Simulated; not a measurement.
# O6NbLaRb2, a composed functional: a self-consistent calculation at fixed positions

Program: an electronic-structure code (development build), plane waves with its own PAW datasets. The cell is a known structure type with other elements put in, then strained and with its atoms displaced. It was generated, and needn't be a real material.

## Input

Lengths are in Å, energies in eV and positions fractional. Keys for the starting density, mixing and convergence are left out.

```yaml
crystal:
  lattice:
    - [3.178472, 3.143378, 4.4345]
    - [3.136362, -3.002709, 4.364727]
    - [3.327535, 3.045187, -4.431919]
  atoms:
    - { symbol: O, position: [0.291834, 0.603364, 0.338305] }
    - { symbol: O, position: [0.711266, 0.404799, 0.676488] }
    - { symbol: Nb, position: [0.499125, 0.509102, 0.990506] }
    - { symbol: La, position: [0.976195, 0.508879, 0.523297] }
    - { symbol: Rb, position: [0.72655, 0.009607, 0.247525] }
    - { symbol: Rb, position: [0.24076, 0.017776, 0.756597] }
    - { symbol: O, position: [0.286283, 0.947368, 0.193169] }
    - { symbol: O, position: [0.229938, 0.545354, 0.816944] }
    - { symbol: O, position: [0.710489, 0.05553, 0.815817] }
    - { symbol: O, position: [0.797321, 0.434201, 0.18028] }
kpoints:
  mp_grid: { grid: [4, 4, 4], shift: [0.0, 0.0, 0.0] }
magnetization:
  spin_polarized: false
scf:
  occupations: { method: fermi_dirac }
  lower_state_search: "off"
hamiltonian:
  pseudopotentials: { kind: paw }
  xc: { exchange: { slater: 0.18, pbe: 0.82 }, correlation: lyp }
basis:
  ecutwfc: 420
```

## Result

- Free energy: -20601.8020 eV per cell, -2060.1802 eV per atom (its zero depends on the PAW datasets)
- Energy extrapolated to zero smearing: -20601.6187 eV per cell
- Valence electrons: 78
- k-points at the start of the run: 36
- Spin: not polarised

Electrons near each atom are the smooth valence density's integral over a sphere (radii in Å: O 0.95, Nb 1.40, La 1.40, Rb 1.40). The spheres may overlap, only waves up to 11 Å⁻¹ are summed, and the values aren't ionic charges.

| Atom | Electrons |
|---|---|
| O 1 | 5.47 |
| O 2 | 5.63 |
| Nb 3 | 11.65 |
| La 4 | 8.17 |
| Rb 5 | 7.49 |
| Rb 6 | 7.50 |
| O 7 | 5.62 |
| O 8 | 5.59 |
| O 9 | 5.59 |
| O 10 | 5.52 |

Long-wave Fourier components of the smooth valence density, as its integral over the cell times exp(-iG·r), in electrons:

| h k l | d, Å | Re | Im |
|---|---|---|---|
| 0 0 1 | 5.291 | 6.34 | 1.88 |
| 1 1 0 | 5.154 | 12.8 | -1.54 |
| 1 0 0 | 5.104 | -6.19 | 0.79 |
| 0 1 -1 | 4.997 | -4.02 | 1.72 |
| 1 0 1 | 4.484 | -11.5 | 0.26 |
| 1 1 -1 | 4.431 | 13.8 | 0.06 |
| 0 1 0 | 4.422 | -12.1 | -0.70 |
| 1 1 1 | 3.231 | 6.03 | 0.11 |
| 1 0 -1 | 3.187 | -11.0 | -0.65 |
| 0 1 -2 | 3.156 | -11.8 | 1.27 |
| 2 1 0 | 3.148 | -15.9 | -3.02 |
| 1 2 -1 | 3.077 | -14.3 | 0.70 |
| 1 -1 1 | 3.072 | 10.5 | 3.69 |
| 1 0 2 | 2.747 | 7.09 | -2.22 |

This state isn't known to be the ground state.
